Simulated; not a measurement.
# W4O6, r2SCAN: a self-consistent calculation at fixed positions

Program: an electronic-structure code (development build), plane waves with its own PAW datasets. The cell is a known structure type with other elements put in, at an estimated volume. It was generated, and needn't be a real material.

## Input

Lengths are in Å, energies in eV and positions fractional. Keys for the starting density, mixing and convergence are left out.

```yaml
crystal:
  lattice:
    - [2.53348911, 4.38813118, 0.0]
    - [-2.53348911, 4.38813118, 0.0]
    - [0.0, -2.92542078, 4.63696475]
  atoms:
    - { symbol: W, position: [0.3472, 0.3472, 0.0416] }
    - { symbol: W, position: [0.1528, 0.1528, 0.4584] }
    - { symbol: W, position: [0.6528, 0.6528, 0.9584] }
    - { symbol: W, position: [0.8472, 0.8472, 0.5416] }
    - { symbol: O, position: [0.5586, 0.9414, 0.75] }
    - { symbol: O, position: [0.25, 0.5586, 0.75] }
    - { symbol: O, position: [0.9414, 0.25, 0.75] }
    - { symbol: O, position: [0.4414, 0.0586, 0.25] }
    - { symbol: O, position: [0.75, 0.4414, 0.25] }
    - { symbol: O, position: [0.0586, 0.75, 0.25] }
kpoints:
  mp_grid: { grid: [4, 4, 4], shift: [0.0, 0.0, 0.0] }
magnetization:
  spin_polarized: false
scf:
  occupations: { method: fermi_dirac }
  lower_state_search: "off"
hamiltonian:
  pseudopotentials: { kind: paw }
  xc: r2scan
basis:
  ecutwfc: 500
```

## Result

- Free energy: -44995.2989 eV per cell, -4499.5299 eV per atom (its zero depends on the PAW datasets)
- Energy extrapolated to zero smearing: -44995.2096 eV per cell
- Valence electrons: 92
- k-points at the start of the run: 13
- Spin: not polarised

Electrons near each atom are the smooth valence density's integral over a sphere (radii in Å: W 1.40, O 0.95). The spheres may overlap, only waves up to 11 Å⁻¹ are summed, and the values aren't ionic charges.

| Atom | Electrons |
|---|---|
| W 1 | 13.21 |
| W 2 | 13.21 |
| W 3 | 13.21 |
| W 4 | 13.21 |
| O 5 | 5.95 |
| O 6 | 5.95 |
| O 7 | 5.95 |
| O 8 | 5.95 |
| O 9 | 5.95 |
| O 10 | 5.95 |

Long-wave Fourier components of the smooth valence density, as its integral over the cell times exp(-iG·r), in electrons:

| h k l | d, Å | Re | Im |
|---|---|---|---|
| 0 1 -1 | 3.711 | -15.1 | 0.00 |
| 1 1 0 | 3.711 | -15.1 | 0.00 |
| 1 0 -1 | 3.711 | -15.1 | 0.00 |
| 0 1 1 | 2.725 | -17.8 | 0.00 |
| 1 0 1 | 2.725 | -17.8 | 0.00 |
| 1 1 -2 | 2.725 | -17.8 | 0.00 |
| 1 2 -1 | 2.534 | 12.4 | 0.00 |
| 1 -1 0 | 2.534 | 12.4 | 0.00 |
| 2 1 -1 | 2.534 | 12.4 | 0.00 |
| 0 0 2 | 2.318 | -3.63 | 0.00 |
| 1 2 0 | 2.223 | -17.5 | 0.00 |
| 1 2 -2 | 2.223 | 17.5 | 0.00 |
| 1 -1 1 | 2.223 | -17.5 | 0.00 |
| 1 -1 -1 | 2.223 | 17.5 | 0.00 |

This state isn't known to be the ground state.
